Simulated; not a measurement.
# Cu2Eu3Mg2P4, r2SCAN: a self-consistent calculation at fixed positions

Program: an electronic-structure code (development build), plane waves with its own PAW datasets. The cell is a known structure type with other elements put in, at an estimated volume. It was generated, and needn't be a real material.

## Input

Lengths are in Å, energies in eV and positions fractional. Keys for the starting density, mixing and convergence are left out.

```yaml
crystal:
  lattice:
    - [4.125628, 0.0, 0.0]
    - [-2.062814, 3.572903, 0.0]
    - [0.0, 0.0, 15.120675]
  atoms:
    - { symbol: Cu, position: [0.3333, 0.6667, 0.1364] }
    - { symbol: Cu, position: [0.6667, 0.3333, 0.8636] }
    - { symbol: Eu, position: [0.0, 0.0, 0.0] }
    - { symbol: Mg, position: [0.3333, 0.6667, 0.5596] }
    - { symbol: Mg, position: [0.6667, 0.3333, 0.4404] }
    - { symbol: Eu, position: [0.0, 0.0, 0.2729] }
    - { symbol: Eu, position: [0.0, 0.0, 0.7271] }
    - { symbol: P, position: [0.3333, 0.6667, 0.8641] }
    - { symbol: P, position: [0.6667, 0.3333, 0.1359] }
    - { symbol: P, position: [0.3333, 0.6667, 0.394] }
    - { symbol: P, position: [0.6667, 0.3333, 0.606] }
kpoints:
  mp_grid: { grid: [5, 5, 2], shift: [0.0, 0.0, 0.0] }
magnetization:
  spin_polarized: false
scf:
  occupations: { method: fermi_dirac, width: 0.0569 }
  lower_state_search: standard
hamiltonian:
  pseudopotentials: { kind: paw }
  xc: r2scan
basis:
  ecutwfc: 500
```

## Result

- Free energy: -46481.7507 eV per cell, -4225.6137 eV per atom (its zero depends on the PAW datasets)
- Energy extrapolated to zero smearing: -46481.6428 eV per cell
- Valence electrons: 129
- k-points at the start of the run: 26 (the crystal's symmetry wasn't imposed)
- Spin: not polarised

Electrons near each atom are the smooth valence density's integral over a sphere (radii in Å: Cu 1.40, Eu 1.40, Mg 1.40, P 1.39). The spheres may overlap, only waves up to 11 Å⁻¹ are summed, and the values aren't ionic charges.

| Atom | Electrons |
|---|---|
| Cu 1 | 18.75 |
| Cu 2 | 18.75 |
| Eu 3 | 14.75 |
| Mg 4 | 9.25 |
| Mg 5 | 9.25 |
| Eu 6 | 14.74 |
| Eu 7 | 14.74 |
| P 8 | 4.62 |
| P 9 | 4.62 |
| P 10 | 4.73 |
| P 11 | 4.73 |

Long-wave Fourier components of the smooth valence density, as its integral over the cell times exp(-iG·r), in electrons:

| h k l | d, Å | Re | Im |
|---|---|---|---|
| 0 0 1 | 15.121 | 16.9 | 0.00 |
| 0 0 2 | 7.560 | -4.66 | 0.00 |
| 0 0 3 | 5.040 | -14.6 | 0.00 |
| 0 0 4 | 3.780 | -8.82 | 0.00 |
| 0 1 0 | 3.573 | 4.76 | 0.00 |
| 1 0 0 | 3.573 | 4.76 | 0.00 |
| 1 -1 0 | 3.573 | 4.72 | 0.00 |
| 0 1 1 | 3.477 | 20.0 | 0.00 |
| 0 1 -1 | 3.477 | -10.1 | 0.00 |
| 1 0 1 | 3.477 | -10.1 | 0.00 |
| 1 0 -1 | 3.477 | 20.0 | 0.00 |
| 1 -1 1 | 3.477 | 20.0 | 0.00 |
| 1 -1 -1 | 3.477 | -10.1 | 0.00 |
| 0 1 2 | 3.230 | 14.3 | 0.00 |

This state isn't known to be the ground state.
